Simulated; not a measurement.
# Fe2Li2As2, PBE: a self-consistent calculation at fixed positions

Program: an electronic-structure code (development build), plane waves with its own PAW datasets. The cell is strained, with displaced atoms. It was generated, and needn't be a real material.

## Input

Lengths are in Å, energies in eV and positions fractional. Keys for the starting density, mixing and convergence are left out.

```yaml
crystal:
  lattice:
    - [3.684729, -0.011019, 0.000509]
    - [-0.011019, 3.764811, -0.04635]
    - [0.000856, -0.077933, 6.458199]
  atoms:
    - { symbol: Fe, position: [0.036249, 0.972512, 0.018357] }
    - { symbol: Fe, position: [0.480349, 0.479588, 0.048073] }
    - { symbol: Li, position: [0.558763, 0.102122, 0.754427] }
    - { symbol: Li, position: [0.993664, 0.528821, 0.226061] }
    - { symbol: As, position: [0.500769, 0.920601, 0.214686] }
    - { symbol: As, position: [0.985301, 0.51004, 0.762316] }
kpoints:
  mp_grid: { grid: [5, 5, 3], shift: [0.0, 0.0, 0.0] }
magnetization:
  spin_polarized: false
scf:
  occupations: { method: fermi_dirac }
  lower_state_search: "off"
hamiltonian:
  pseudopotentials: { kind: paw }
  xc: pbe
basis:
  ecutwfc: 420
```

## Result

- Free energy: -19081.7017 eV per cell, -3180.2836 eV per atom (its zero depends on the PAW datasets)
- Energy extrapolated to zero smearing: -19081.6290 eV per cell
- Valence electrons: 68
- k-points at the start of the run: 38
- Spin: not polarised

Electrons near each atom are the smooth valence density's integral over a sphere (radii in Å: Fe 1.40, Li 1.40, As 1.40). The spheres may overlap, only waves up to 11 Å⁻¹ are summed, and the values aren't ionic charges.

| Atom | Electrons |
|---|---|
| Fe 1 | 16.37 |
| Fe 2 | 16.63 |
| Li 3 | 3.23 |
| Li 4 | 3.82 |
| As 5 | 15.10 |
| As 6 | 14.17 |

Long-wave Fourier components of the smooth valence density, as its integral over the cell times exp(-iG·r), in electrons:

| h k l | d, Å | Re | Im |
|---|---|---|---|
| 0 0 1 | 6.457 | 33.4 | -5.79 |
| 0 1 0 | 3.764 | -1.90 | 5.89 |
| 1 0 0 | 3.685 | -0.11 | -2.51 |
| 0 1 -1 | 3.287 | -4.30 | 15.8 |
| 0 0 2 | 3.228 | -2.30 | -13.0 |
| 0 1 1 | 3.218 | 6.95 | -12.0 |
| 1 0 1 | 3.200 | -3.35 | 15.1 |
| 1 0 -1 | 3.200 | 1.28 | -23.1 |
| 1 -1 0 | 2.641 | -0.09 | -2.01 |
| 1 1 0 | 2.625 | 1.03 | -0.91 |
| 0 1 -2 | 2.481 | 1.72 | -2.42 |
| 1 -1 1 | 2.459 | 21.1 | -8.40 |
| 1 1 -1 | 2.446 | 20.8 | 5.46 |
| 1 -1 -1 | 2.430 | 10.9 | 1.99 |

This state isn't known to be the ground state.
